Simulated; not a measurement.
# Ag2Se4Al2, r2SCAN: a self-consistent calculation at fixed positions

Program: an electronic-structure code (development build), plane waves with its own PAW datasets. The cell is strained, with displaced atoms. It was generated, and needn't be a real material.

## Input

Lengths are in Å, energies in eV and positions fractional. Keys for the starting density, mixing and convergence are left out.

```yaml
crystal:
  lattice:
    - [-0.057553, 5.926009, 0.081682]
    - [5.989807, -0.057553, -0.002985]
    - [2.968821, 2.860514, -5.322846]
  atoms:
    - { symbol: Ag, position: [0.983063, 0.997912, 0.00848] }
    - { symbol: Ag, position: [0.756635, 0.243396, 0.498253] }
    - { symbol: Se, position: [0.367453, 0.383143, 0.754568] }
    - { symbol: Se, position: [0.603719, 0.117, 0.250882] }
    - { symbol: Se, position: [0.88797, 0.87427, 0.737188] }
    - { symbol: Se, position: [0.133359, 0.615747, 0.261559] }
    - { symbol: Al, position: [0.489235, 0.507172, 0.004626] }
    - { symbol: Al, position: [0.232784, 0.737479, 0.520944] }
kpoints:
  mp_grid: { grid: [4, 4, 4], shift: [0.0, 0.0, 0.0] }
magnetization:
  spin_polarized: false
scf:
  occupations: { method: tetrahedron }
  lower_state_search: "off"
hamiltonian:
  pseudopotentials: { kind: paw }
  xc: r2scan
basis:
  ecutwfc: 500
```

## Result

- Free energy: -38206.5400 eV per cell, -4775.8175 eV per atom (its zero depends on the PAW datasets)
- Valence electrons: 108
- k-points at the start of the run: 36
- Spin: not polarised

Electrons near each atom are the smooth valence density's integral over a sphere (radii in Å: Ag 1.40, Se 1.40, Al 1.40). The spheres may overlap, only waves up to 11 Å⁻¹ are summed, and the values aren't ionic charges.

| Atom | Electrons |
|---|---|
| Ag 1 | 18.21 |
| Ag 2 | 18.21 |
| Se 3 | 15.21 |
| Se 4 | 15.21 |
| Se 5 | 15.27 |
| Se 6 | 15.24 |
| Al 7 | 2.02 |
| Al 8 | 2.16 |

Long-wave Fourier components of the smooth valence density, as the integral over the cell of the density times exp(-iG·r), in electrons:

| h k l | d, Å | Re | Im |
|---|---|---|---|
| 0 0 1 | 5.361 | -1.84 | -0.94 |
| 1 0 0 | 5.246 | 15.1 | 13.2 |
| 0 1 1 | 5.230 | 12.8 | 12.0 |
| 0 1 0 | 5.227 | 14.7 | -14.0 |
| 1 0 1 | 5.125 | 12.0 | -11.3 |
| 1 -1 0 | 4.253 | -0.01 | 3.31 |
| 1 1 1 | 4.171 | -0.28 | 2.59 |
| 1 -1 -1 | 3.365 | 28.5 | -45.6 |
| 1 1 0 | 3.323 | 27.0 | 48.0 |
| 1 -1 1 | 3.299 | 28.6 | 45.6 |
| 1 1 2 | 3.262 | 28.6 | -45.2 |
| 1 0 -1 | 3.098 | 10.7 | -13.1 |
| 0 1 2 | 3.070 | 14.5 | -16.6 |
| 0 1 -1 | 3.068 | 12.3 | 12.4 |

This state isn't known to be the ground state.
